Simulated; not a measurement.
# Be2As6, PBE with spin-orbit coupling: a self-consistent calculation at fixed positions

Program: an electronic-structure code (development build), plane waves with its own PAW datasets. The cell is a known structure type with other elements put in, at an estimated volume. It was generated, and needn't be a real material.

## Input

Lengths are in Å, energies in eV and positions fractional. Keys for the starting density, mixing and convergence are left out.

```yaml
crystal:
  lattice:
    - [6.061763, 0.0, 0.0]
    - [-3.030881, 5.249641, 0.0]
    - [-3.030881, 1.749877, 5.253993]
  atoms:
    - { symbol: Be, position: [0.0, 0.0, 0.0] }
    - { symbol: Be, position: [0.5, 0.5, 0.5] }
    - { symbol: As, position: [0.6501, 0.75, 0.75] }
    - { symbol: As, position: [0.25, 0.1501, 0.75] }
    - { symbol: As, position: [0.8499, 0.3499, 0.75] }
    - { symbol: As, position: [0.3499, 0.25, 0.25] }
    - { symbol: As, position: [0.75, 0.8499, 0.25] }
    - { symbol: As, position: [0.1501, 0.6501, 0.25] }
kpoints:
  mp_grid: { grid: [4, 4, 4], shift: [0.0, 0.0, 0.5] }
magnetization:
  noncollinear: true
  spin_orbit: true
scf:
  occupations: { method: cold, width: 0.0229 }
hamiltonian:
  pseudopotentials: { kind: paw_fr }
  xc: pbe
basis:
  ecutwfc: 420
```

## Result

- Free energy: -29317.8715 eV per cell, -3664.7339 eV per atom (its zero depends on the PAW datasets)
- Energy extrapolated to zero smearing: -29317.8711 eV per cell
- Valence electrons: 94
- k-points at the start of the run: 10
- Spin: spinor wavefunctions, with every site's spin moment under 0.01 μB

Electrons near each atom are the smooth valence density's integral over a sphere (radii in Å: Be 1.31, As 1.40). The spheres may overlap, only waves up to 11 Å⁻¹ are summed, and the values aren't ionic charges.

| Atom | Electrons |
|---|---|
| Be 1 | 2.47 |
| Be 2 | 2.47 |
| As 3 | 13.80 |
| As 4 | 13.80 |
| As 5 | 13.80 |
| As 6 | 13.80 |
| As 7 | 13.80 |
| As 8 | 13.80 |

Long-wave Fourier components of the smooth valence density, as its integral over the cell times exp(-iG·r), in electrons:

| h k l | d, Å | Re | Im |
|---|---|---|---|
| 0 1 1 | 4.369 | 17.2 | 0.00 |
| 1 -1 0 | 4.369 | 17.2 | 0.00 |
| 1 0 -1 | 4.369 | 17.2 | 0.00 |
| 0 1 -1 | 3.151 | -11.3 | 0.00 |
| 1 0 1 | 3.151 | -11.3 | 0.00 |
| 1 -1 -2 | 3.151 | -11.3 | 0.00 |
| 1 1 0 | 3.031 | -25.0 | 0.00 |
| 1 -2 -1 | 3.031 | -25.0 | 0.00 |
| 2 -1 -1 | 3.031 | -25.0 | 0.00 |
| 0 0 2 | 2.627 | -53.8 | 0.00 |
| 1 1 1 | 2.625 | 38.5 | 0.00 |
| 1 1 -1 | 2.625 | -38.5 | 0.00 |
| 1 -2 0 | 2.625 | 38.5 | 0.00 |
| 1 -2 -2 | 2.625 | -38.5 | 0.00 |

This state isn't known to be the ground state.
